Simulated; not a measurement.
# Mo2Si4, PBEsol: a self-consistent calculation at fixed positions

Program: an electronic-structure code (development build), plane waves with its own PAW datasets. The cell is a known structure type with other elements put in, at an estimated volume. It was generated, and needn't be a real material.

## Input

Lengths are in Å, energies in eV and positions fractional. Keys for the starting density, mixing and convergence are left out.

```yaml
crystal:
  lattice:
    - [-4.152019, 2.410561, 0.0]
    - [0.0, 2.410561, 4.294688]
    - [4.152019, 2.410561, 0.0]
  atoms:
    - { symbol: Mo, position: [0.0, 0.0, 0.0] }
    - { symbol: Mo, position: [0.75, 0.5, 0.25] }
    - { symbol: Si, position: [0.66328, 0.0, 0.33672] }
    - { symbol: Si, position: [0.33672, 0.0, 0.66328] }
    - { symbol: Si, position: [0.08672, 0.5, 0.91328] }
    - { symbol: Si, position: [0.41328, 0.5, 0.58672] }
kpoints:
  mp_grid: { grid: [5, 4, 5], shift: [0.5, 0.5, 0.5] }
magnetization:
  spin_polarized: false
scf:
  occupations: { method: fermi_dirac }
  lower_state_search: "off"
hamiltonian:
  pseudopotentials: { kind: paw }
  xc: pbesol
basis:
  ecutwfc: 420
```

## Result

- Free energy: -12283.6750 eV per cell, -2047.2792 eV per atom (its zero depends on the PAW datasets)
- Energy extrapolated to zero smearing: -12283.6579 eV per cell
- Valence electrons: 44
- k-points at the start of the run: 30
- Spin: not polarised

Electrons near each atom are the smooth valence density's integral over a sphere (radii in Å: Mo 1.40, Si 1.40). The spheres may overlap, only waves up to 11 Å⁻¹ are summed, and the values aren't ionic charges.

| Atom | Electrons |
|---|---|
| Mo 1 | 12.87 |
| Mo 2 | 12.87 |
| Si 3 | 3.62 |
| Si 4 | 3.62 |
| Si 5 | 3.62 |
| Si 6 | 3.62 |

Long-wave Fourier components of the smooth valence density, as its integral over the cell times exp(-iG·r), in electrons:

| h k l | d, Å | Re | Im |
|---|---|---|---|
| 0 0 1 | 3.751 | 7.64 | -7.64 |
| 0 1 1 | 3.751 | 7.64 | 7.64 |
| 1 0 0 | 3.751 | 7.64 | 7.64 |
| 1 1 0 | 3.751 | 7.64 | -7.64 |
| 1 1 -1 | 2.985 | 13.5 | 0.00 |
| 1 -1 -1 | 2.985 | 13.5 | 0.00 |
| 0 1 -1 | 2.360 | 5.32 | -5.32 |
| 0 2 1 | 2.360 | 5.32 | -5.32 |
| 1 2 0 | 2.360 | 5.32 | 5.32 |
| 1 -1 0 | 2.360 | 5.32 | -5.32 |
| 1 0 -2 | 2.312 | 6.20 | -6.20 |
| 1 -1 -2 | 2.312 | 6.20 | 6.20 |
| 2 0 -1 | 2.312 | 6.20 | -6.20 |
| 2 1 -1 | 2.312 | 6.20 | 6.20 |

This state isn't known to be the ground state.
